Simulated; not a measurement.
# Cl2V2F8, r2SCAN: a self-consistent calculation at fixed positions

Program: an electronic-structure code (development build), plane waves with its own PAW datasets. The cell is a known structure type with other elements put in, at an estimated volume. It was generated, and needn't be a real material.

## Input

Lengths are in Å, energies in eV and positions fractional. Keys for the starting density, mixing and convergence are left out.

```yaml
crystal:
  lattice:
    - [3.60173665, 0.0, 0.0]
    - [0.0, 7.20347329, 0.0]
    - [0.0, 0.0, 6.33756768]
  atoms:
    - { symbol: Cl, position: [0.5, 0.25, 0.5], spin: 0.0 }
    - { symbol: Cl, position: [0.5, 0.75, 0.5], spin: 0.0 }
    - { symbol: V, position: [0.0, 0.0, 0.0], spin: 2.0 }
    - { symbol: V, position: [0.0, 0.5, 0.0], spin: -2.0 }
    - { symbol: F, position: [0.5, 0.0, 0.0], spin: 0.0 }
    - { symbol: F, position: [0.5, 0.5, 0.0], spin: 0.0 }
    - { symbol: F, position: [0.0, 0.25, 0.0], spin: 0.0 }
    - { symbol: F, position: [0.0, 0.75, 0.0], spin: 0.0 }
    - { symbol: F, position: [0.0, 0.0, 0.2728], spin: 0.0 }
    - { symbol: F, position: [0.0, 0.5, 0.2728], spin: 0.0 }
    - { symbol: F, position: [0.0, 0.0, 0.7272], spin: 0.0 }
    - { symbol: F, position: [0.0, 0.5, 0.7272], spin: 0.0 }
kpoints:
  mp_grid: { grid: [5, 3, 3], shift: [0.5, 0.5, 0.0] }
magnetization:
  spin_polarized: true
scf:
  occupations: { method: fermi_dirac }
hamiltonian:
  pseudopotentials: { kind: paw }
  xc: r2scan
basis:
  ecutwfc: 500
```

## Result

- Free energy: -14483.3181 eV per cell, -1206.9432 eV per atom (its zero depends on the PAW datasets)
- Energy extrapolated to zero smearing: -14483.2557 eV per cell
- Valence electrons: 96
- k-points at the start of the run: 23 (the crystal's symmetry wasn't imposed)
- Spin: collinear
- Total spin moment of the cell: about -1.7 μB

Electrons near each atom are the smooth valence density's integral over a sphere (radii in Å: Cl 1.28, V 1.40, F 0.96). The spheres may overlap, only waves up to 11 Å⁻¹ are summed, and the values aren't ionic charges. The spin moments are the program's own, from other spheres that don't overlap.

| Atom | Electrons | Spin moment, μB |
|---|---|---|
| Cl 1 | 5.89 | -0.78 |
| Cl 2 | 5.89 | -0.78 |
| V 3 | 14.93 | 0.66 |
| V 4 | 14.93 | -0.63 |
| F 5 | 6.87 | 0.02 |
| F 6 | 6.87 | -0.02 |
| F 7 | 6.87 | 0.00 |
| F 8 | 6.87 | 0.00 |
| F 9 | 6.72 | -0.06 |
| F 10 | 6.72 | 0.03 |
| F 11 | 6.72 | -0.06 |
| F 12 | 6.72 | 0.03 |

Long-wave Fourier components of the smooth valence density, as its integral over the cell times exp(-iG·r), in electrons:

| h k l | d, Å | Re | Im |
|---|---|---|---|
| 0 0 1 | 6.338 | 33.0 | 0.00 |
| 1 0 0 | 3.602 | 33.0 | 0.00 |
| 0 2 0 | 3.602 | 33.0 | 0.00 |
| 0 0 2 | 3.169 | 24.8 | 0.00 |
| 1 0 1 | 3.131 | 20.8 | 0.00 |
| 1 0 -1 | 3.131 | 20.8 | 0.00 |
| 0 2 1 | 3.131 | 20.8 | 0.00 |
| 0 2 -1 | 3.131 | 20.8 | 0.00 |
| 1 2 0 | 2.547 | 19.5 | 0.00 |
| 1 -2 0 | 2.547 | 19.5 | 0.00 |
| 1 0 2 | 2.379 | -8.83 | 0.00 |
| 1 0 -2 | 2.379 | -8.83 | 0.00 |
| 0 2 2 | 2.379 | -8.83 | 0.00 |
| 0 2 -2 | 2.379 | -8.83 | 0.00 |

This state isn't known to be the ground state.
